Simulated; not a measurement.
# Lu2S2Se2, PBE: a self-consistent calculation at fixed positions

Program: an electronic-structure code (development build), plane waves with its own PAW datasets. The cell is a known structure type with other elements put in, at an estimated volume. It was generated, and needn't be a real material.

## Input

Lengths are in Å, energies in eV and positions fractional. Keys for the starting density, mixing and convergence are left out.

```yaml
crystal:
  lattice:
    - [4.221064, 0.0, 0.0]
    - [0.0, 4.221064, 0.0]
    - [0.0, 0.0, 7.348706]
  atoms:
    - { symbol: Lu, position: [0.0, 0.5, 0.18] }
    - { symbol: Lu, position: [0.5, 0.0, 0.82] }
    - { symbol: S, position: [0.0, 0.0, 0.0] }
    - { symbol: S, position: [0.5, 0.5, 0.0] }
    - { symbol: Se, position: [0.0, 0.5, 0.63] }
    - { symbol: Se, position: [0.5, 0.0, 0.37] }
kpoints:
  mp_grid: { grid: [4, 4, 3], shift: [0.0, 0.0, 0.5] }
magnetization:
  spin_polarized: false
scf:
  occupations: { method: fermi_dirac }
  lower_state_search: "off"
hamiltonian:
  pseudopotentials: { kind: paw }
  xc: pbe
basis:
  ecutwfc: 420
```

## Result

- Free energy: -42213.2556 eV per cell, -7035.5426 eV per atom (its zero depends on the PAW datasets)
- Energy extrapolated to zero smearing: -42213.1482 eV per cell
- Valence electrons: 94
- k-points at the start of the run: 12
- Spin: not polarised

Electrons near each atom are the smooth valence density's integral over a sphere (radii in Å: Lu 1.40, S 1.32, Se 1.40). The spheres may overlap, only waves up to 11 Å⁻¹ are summed, and the values aren't ionic charges.

| Atom | Electrons |
|---|---|
| Lu 1 | 23.08 |
| Lu 2 | 23.08 |
| S 3 | 5.71 |
| S 4 | 5.71 |
| Se 5 | 14.77 |
| Se 6 | 14.77 |

Long-wave Fourier components of the smooth valence density, as its integral over the cell times exp(-iG·r), in electrons:

| h k l | d, Å | Re | Im |
|---|---|---|---|
| 0 0 1 | 7.349 | 9.79 | 0.00 |
| 0 0 2 | 3.674 | -18.5 | 0.00 |
| 0 1 1 | 3.660 | 0.00 | 16.6 |
| 0 1 -1 | 3.660 | 0.00 | -16.6 |
| 1 0 1 | 3.660 | 0.00 | -16.6 |
| 1 0 -1 | 3.660 | 0.00 | 16.6 |
| 1 1 0 | 2.985 | -50.5 | 0.00 |
| 1 -1 0 | 2.985 | -50.5 | 0.00 |
| 0 1 2 | 2.771 | 0.00 | 45.9 |
| 0 1 -2 | 2.771 | 0.00 | -45.9 |
| 1 0 2 | 2.771 | 0.00 | -45.9 |
| 1 0 -2 | 2.771 | 0.00 | 45.9 |
| 1 1 1 | 2.765 | 4.73 | 0.00 |
| 1 1 -1 | 2.765 | 4.73 | 0.00 |

This state isn't known to be the ground state.
